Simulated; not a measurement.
# CS, a composed functional: a self-consistent calculation at fixed positions

Program: an electronic-structure code (development build), plane waves with its own PAW datasets. The cell is a known structure type with other elements put in, at an estimated volume. It was generated, and needn't be a real material.

## Input

Lengths are in Å, energies in eV and positions fractional. Keys for the starting density, mixing and convergence are left out.

```yaml
crystal:
  lattice:
    - [0.0, 2.455292, 2.455292]
    - [2.455292, 0.0, 2.455292]
    - [2.455292, 2.455292, 0.0]
  atoms:
    - { symbol: C, position: [0.0, 0.0, 0.0] }
    - { symbol: S, position: [0.5, 0.5, 0.5] }
kpoints:
  mp_grid: { grid: [6, 6, 6], shift: [0.0, 0.0, 0.0] }
magnetization:
  spin_polarized: false
scf:
  occupations: { method: fermi_dirac }
  lower_state_search: "off"
hamiltonian:
  pseudopotentials: { kind: paw }
  xc: { exchange: slater, correlation: pbe }
basis:
  ecutwfc: 420
```

## Result

- Free energy: -1085.9425 eV per cell, -542.9712 eV per atom (its zero depends on the PAW datasets)
- Energy extrapolated to zero smearing: -1085.9263 eV per cell
- Valence electrons: 10
- k-points at the start of the run: 16
- Spin: not polarised

Electrons near each atom are the smooth valence density's integral over a sphere (radii in Å: C 1.06, S 1.32). The spheres may overlap, only waves up to 11 Å⁻¹ are summed, and the values aren't ionic charges.

| Atom | Electrons |
|---|---|
| C 1 | 3.01 |
| S 2 | 4.90 |

Long-wave Fourier components of the smooth valence density, as the integral over the cell of the density times exp(-iG·r), in electrons:

| h k l | d, Å | Re | Im |
|---|---|---|---|
| 0 0 1 | 2.835 | -0.25 | 0.00 |
| 0 1 0 | 2.835 | -0.25 | 0.00 |
| 1 0 0 | 2.835 | -0.25 | 0.00 |
| 1 1 1 | 2.835 | -0.25 | 0.00 |
| 0 1 1 | 2.455 | 3.10 | 0.00 |
| 1 0 1 | 2.455 | 3.10 | 0.00 |
| 1 1 0 | 2.455 | 3.10 | 0.00 |
| 0 1 -1 | 1.736 | 0.96 | 0.00 |
| 1 0 -1 | 1.736 | 0.96 | 0.00 |
| 1 1 2 | 1.736 | 0.96 | 0.00 |
| 1 2 1 | 1.736 | 0.96 | 0.00 |
| 1 -1 0 | 1.736 | 0.96 | 0.00 |
| 2 1 1 | 1.736 | 0.96 | 0.00 |
| 0 1 2 | 1.481 | 0.35 | 0.00 |

This state isn't known to be the ground state.
